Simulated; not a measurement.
# B4Ru2Hg2Nd2, PBE: a self-consistent calculation at fixed positions

Program: an electronic-structure code (development build), plane waves with its own PAW datasets. The cell is a stack of two films. It was generated, and needn't be a real material.

## Input

Lengths are in Å, energies in eV and positions fractional. Keys for the starting density, mixing and convergence are left out.

```yaml
crystal:
  lattice:
    - [3.15049, 0.035864, 0.0047]
    - [0.042281, 3.763217, 0.120896]
    - [0.017932, 0.39128, 12.586774]
  atoms:
    - { symbol: B, position: [0.134117, 0.939177, 0.016025] }
    - { symbol: B, position: [0.133539, 0.947753, 0.146179] }
    - { symbol: B, position: [0.642212, 0.655286, 0.188946] }
    - { symbol: B, position: [0.641903, 0.650335, 0.312532] }
    - { symbol: Ru, position: [0.141092, 0.463293, 0.083616] }
    - { symbol: Ru, position: [0.642068, 0.128129, 0.251392] }
    - { symbol: Hg, position: [0.109322, 0.710772, 0.425675] }
    - { symbol: Hg, position: [0.10165, 0.725895, 0.751784] }
    - { symbol: Nd, position: [0.62621, 0.207241, 0.584671] }
    - { symbol: Nd, position: [0.593279, 0.217001, 0.906587] }
kpoints:
  mp_grid: { grid: [6, 5, 2], shift: [0.5, 0.0, 0.5] }
magnetization:
  spin_polarized: false
scf:
  occupations: { method: gaussian, width: 0.0456 }
  lower_state_search: "off"
hamiltonian:
  pseudopotentials: { kind: paw }
  xc: pbe
basis:
  ecutwfc: 420
```

## Result

- Free energy: -54663.6974 eV per cell, -5466.3697 eV per atom (its zero depends on the PAW datasets)
- Energy extrapolated to zero smearing: -54663.6735 eV per cell
- Valence electrons: 112
- k-points at the start of the run: 30
- Spin: not polarised

Electrons near each atom are the smooth valence density's integral over a sphere (radii in Å: B 1.15, Ru 1.40, Hg 1.40, Nd 1.40). The spheres may overlap, only waves up to 11 Å⁻¹ are summed, and the values aren't ionic charges.

| Atom | Electrons |
|---|---|
| B 1 | 3.52 |
| B 2 | 3.61 |
| B 3 | 3.69 |
| B 4 | 3.67 |
| Ru 5 | 15.94 |
| Ru 6 | 15.91 |
| Hg 7 | 18.92 |
| Hg 8 | 18.76 |
| Nd 9 | 11.65 |
| Nd 10 | 11.91 |

Long-wave Fourier components of the smooth valence density, as its integral over the cell times exp(-iG·r), in electrons:

| h k l | d, Å | Re | Im |
|---|---|---|---|
| 0 0 1 | 12.568 | 0.38 | -6.39 |
| 0 0 2 | 6.284 | -6.04 | 0.32 |
| 0 0 3 | 4.189 | -4.21 | -12.3 |
| 0 1 0 | 3.757 | -3.61 | 5.83 |
| 0 1 1 | 3.663 | -9.82 | -13.8 |
| 0 1 -1 | 3.539 | 1.71 | -12.6 |
| 0 1 2 | 3.318 | -20.0 | -2.65 |
| 1 0 0 | 3.150 | 10.2 | -7.21 |
| 0 0 4 | 3.142 | 5.94 | 2.07 |
| 0 1 -2 | 3.139 | 3.14 | -10.6 |
| 1 0 1 | 3.057 | 2.32 | 1.90 |
| 1 0 -1 | 3.054 | -6.78 | -6.65 |
| 0 1 3 | 2.889 | 40.0 | 20.3 |
| 1 0 2 | 2.818 | 1.89 | -6.35 |

This state isn't known to be the ground state.
